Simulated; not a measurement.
# GdAs, PBE: a self-consistent calculation at fixed positions

Program: an electronic-structure code (development build), plane waves with its own PAW datasets. The cell is a known structure type with other elements put in, at an estimated volume. It was generated, and needn't be a real material.

## Input

Lengths are in Å, energies in eV and positions fractional. Keys for the starting density, mixing and convergence are left out.

```yaml
crystal:
  lattice:
    - [0.0, 2.98407676, 2.98407676]
    - [2.98407676, 0.0, 2.98407676]
    - [2.98407676, 2.98407676, 0.0]
  atoms:
    - { symbol: Gd, position: [0.0, 0.0, 0.0], spin: 7.0 }
    - { symbol: As, position: [0.5, 0.5, 0.5] }
kpoints:
  mp_grid: { grid: [5, 5, 5], shift: [0.0, 0.0, 0.0] }
magnetization:
  spin_polarized: true
scf:
  occupations: { method: fermi_dirac, width: 0.0368 }
hamiltonian:
  pseudopotentials: { kind: paw }
  xc: pbe
basis:
  ecutwfc: 420
```

## Result

- Free energy: -14191.4109 eV per cell, -7095.7055 eV per atom (its zero depends on the PAW datasets)
- Energy extrapolated to zero smearing: -14191.4097 eV per cell
- Valence electrons: 33
- k-points at the start of the run: 10
- Spin: collinear
- Total spin moment of the cell: about 7.0 μB

Electrons near each atom are the smooth valence density's integral over a sphere (radii in Å: Gd 1.40, As 1.40). The spheres may overlap, only waves up to 11 Å⁻¹ are summed, and the values aren't ionic charges. The spin moments are the program's own, from other spheres that don't overlap.

| Atom | Electrons | Spin moment, μB |
|---|---|---|
| Gd 1 | 15.64 | 6.95 |
| As 2 | 14.21 | -0.06 |

Long-wave Fourier components of the smooth valence density, as its integral over the cell times exp(-iG·r), in electrons:

| h k l | d, Å | Re | Im |
|---|---|---|---|
| 0 1 0 | 3.446 | 0.53 | 0.00 |
| 1 0 0 | 3.446 | 0.53 | 0.00 |
| 0 0 1 | 3.446 | 0.53 | 0.00 |
| 1 1 1 | 3.446 | 0.53 | 0.00 |
| 0 1 1 | 2.984 | 20.4 | 0.00 |
| 1 0 1 | 2.984 | 20.4 | 0.00 |
| 1 1 0 | 2.984 | 20.4 | 0.00 |
| 0 1 -1 | 2.110 | 14.6 | 0.00 |
| 1 0 -1 | 2.110 | 14.6 | 0.00 |
| 1 1 2 | 2.110 | 14.6 | 0.00 |
| 1 2 1 | 2.110 | 14.6 | 0.00 |
| 1 -1 0 | 2.110 | 14.6 | 0.00 |
| 2 1 1 | 2.110 | 14.6 | 0.00 |
| 0 2 1 | 1.800 | -0.83 | 0.00 |

This state isn't known to be the ground state.
